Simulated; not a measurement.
# Ag4Mg4Sb4, r2SCAN: a self-consistent calculation at fixed positions

Program: an electronic-structure code (development build), plane waves with its own PAW datasets. The cell is a slab in vacuum. It was generated, and needn't be a real material.

## Input

Lengths are in Å, energies in eV and positions fractional. Keys for the starting density, mixing and convergence are left out.

```yaml
crystal:
  lattice:
    - [4.676917, 0.0, 0.0]
    - [2.319192, 4.041072, 0.0]
    - [0.0, 0.0, 30.86524296]
  atoms:
    - { symbol: Ag, position: [0.470241, 0.364338, 0.31001461] }
    - { symbol: Ag, position: [0.779553, 0.786881, 0.43316962] }
    - { symbol: Ag, position: [0.09752, 0.170513, 0.55284561] }
    - { symbol: Ag, position: [0.439319, 0.490683, 0.68603974] }
    - { symbol: Mg, position: [0.081724, 0.132239, 0.27539067] }
    - { symbol: Mg, position: [0.487823, 0.446416, 0.39967552] }
    - { symbol: Mg, position: [0.793287, 0.727918, 0.53005783] }
    - { symbol: Mg, position: [0.098653, 0.160466, 0.66153403] }
    - { symbol: Sb, position: [0.740172, 0.702507, 0.33759742] }
    - { symbol: Sb, position: [0.075419, 0.091557, 0.46379756] }
    - { symbol: Sb, position: [0.389965, 0.537027, 0.58998972] }
    - { symbol: Sb, position: [0.773119, 0.881033, 0.72460933] }
kpoints:
  mp_grid: { grid: [5, 5, 1], shift: [0.5, 0.0, 0.0] }
magnetization:
  spin_polarized: false
scf:
  occupations: { method: fermi_dirac }
  lower_state_search: "off"
hamiltonian:
  pseudopotentials: { kind: paw }
  xc: r2scan
efield:
  axis: 3
  dipole_correction: true
  amplitude: 0.148
basis:
  ecutwfc: 500
```

## Result

- Free energy: -64117.4769 eV per cell, -5343.1231 eV per atom (its zero depends on the PAW datasets)
- Energy extrapolated to zero smearing: -64117.3922 eV per cell
- Valence electrons: 176
- k-points at the start of the run: 13
- Spin: not polarised

Electrons near each atom are the smooth valence density's integral over a sphere (radii in Å: Ag 1.40, Mg 1.40, Sb 1.40). The spheres may overlap, only waves up to 11 Å⁻¹ are summed, and the values aren't ionic charges.

| Atom | Electrons |
|---|---|
| Ag 1 | 18.19 |
| Ag 2 | 18.17 |
| Ag 3 | 18.19 |
| Ag 4 | 18.11 |
| Mg 5 | 8.74 |
| Mg 6 | 8.82 |
| Mg 7 | 8.91 |
| Mg 8 | 8.73 |
| Sb 9 | 13.16 |
| Sb 10 | 13.14 |
| Sb 11 | 13.08 |
| Sb 12 | 12.96 |

Long-wave Fourier components of the smooth valence density, as the integral over the cell of the density times exp(-iG·r), in electrons:

| h k l | d, Å | Re | Im |
|---|---|---|---|
| 0 0 1 | 30.865 | -111 | -0.47 |
| 0 0 2 | 15.433 | -2.10 | 3.42 |
| 0 0 3 | 10.288 | 38.4 | -3.95 |
| 0 0 4 | 7.716 | 6.38 | -1.38 |
| 0 0 5 | 6.173 | -34.8 | 6.36 |
| 0 0 6 | 5.144 | -1.36 | -4.79 |
| 0 0 7 | 4.409 | 51.5 | 1.09 |
| 1 0 0 | 4.056 | -3.97 | 6.18 |
| 0 1 0 | 4.041 | -10.1 | -3.62 |
| 1 1 0 | 4.040 | 5.32 | -0.30 |
| 1 0 1 | 4.022 | 5.21 | 0.21 |
| 1 0 -1 | 4.022 | -16.6 | -5.75 |
| 0 1 1 | 4.007 | 0.42 | 1.29 |
| 0 1 -1 | 4.007 | 7.75 | -2.21 |

This state isn't known to be the ground state.
